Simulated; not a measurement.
# Hf3Pt3PbLi, a composed functional: a self-consistent calculation at fixed positions

Program: an electronic-structure code (development build), plane waves with its own PAW datasets. The cell is a stack of two films. It was generated, and needn't be a real material.

## Input

Lengths are in Å, energies in eV and positions fractional. Keys for the starting density, mixing and convergence are left out.

```yaml
crystal:
  lattice:
    - [3.47108, -0.04513, -0.01839]
    - [0.060988, -3.463572, 0.008507]
    - [-0.073294, -0.034241, 13.798883]
  atoms:
    - { symbol: Hf, position: [0.290453, 0.393388, 0.053218] }
    - { symbol: Hf, position: [0.45926, 0.32912, 0.273335] }
    - { symbol: Hf, position: [0.303303, 0.360526, 0.50434] }
    - { symbol: Pt, position: [0.805417, 0.841084, 0.158526] }
    - { symbol: Pt, position: [0.808944, 0.83534, 0.382709] }
    - { symbol: Pt, position: [0.866245, 0.946075, 0.604506] }
    - { symbol: Pb, position: [0.592049, 0.683786, 0.88704] }
    - { symbol: Li, position: [0.0753, 0.190011, 0.745477] }
kpoints:
  mp_grid: { grid: [5, 5, 2], shift: [0.0, 0.0, 0.0] }
magnetization:
  spin_polarized: false
scf:
  occupations: { method: fermi_dirac }
  lower_state_search: "off"
hamiltonian:
  pseudopotentials: { kind: paw }
  xc: { exchange: r2scan, correlation: pbe }
basis:
  ecutwfc: 500
```

## Result

- Free energy: -96925.1972 eV per cell, -12115.6496 eV per atom (its zero depends on the PAW datasets)
- Energy extrapolated to zero smearing: -96925.1192 eV per cell
- Valence electrons: 149
- k-points at the start of the run: 26
- Spin: not polarised

Electrons near each atom are the smooth valence density's integral over a sphere (radii in Å: Hf 1.40, Pt 1.40, Pb 1.40, Li 1.40). The spheres may overlap, only waves up to 11 Å⁻¹ are summed, and the values aren't ionic charges.

| Atom | Electrons |
|---|---|
| Hf 1 | 23.93 |
| Hf 2 | 24.09 |
| Hf 3 | 23.91 |
| Pt 4 | 17.22 |
| Pt 5 | 17.19 |
| Pt 6 | 17.09 |
| Pb 7 | 12.12 |
| Li 8 | 2.86 |

Long-wave Fourier components of the smooth valence density, as its integral over the cell times exp(-iG·r), in electrons:

| h k l | d, Å | Re | Im |
|---|---|---|---|
| 0 0 1 | 13.798 | -12.3 | -36.9 |
| 0 0 2 | 6.899 | 17.9 | -11.6 |
| 0 0 3 | 4.599 | -6.03 | 9.11 |
| 1 0 0 | 3.470 | -17.9 | -4.82 |
| 0 1 0 | 3.462 | -14.1 | -11.8 |
| 0 0 4 | 3.450 | 1.71 | -22.6 |
| 1 0 -1 | 3.373 | -7.90 | -19.5 |
| 0 1 1 | 3.362 | -23.0 | 15.6 |
| 1 0 1 | 3.356 | -9.10 | 10.5 |
| 0 1 -1 | 3.354 | -3.48 | -2.74 |
| 1 0 -2 | 3.113 | 12.5 | -10.4 |
| 0 1 2 | 3.101 | -22.2 | -12.9 |
| 0 1 -2 | 3.088 | -6.83 | 0.01 |
| 1 0 2 | 3.086 | -2.04 | -40.6 |

This state isn't known to be the ground state.
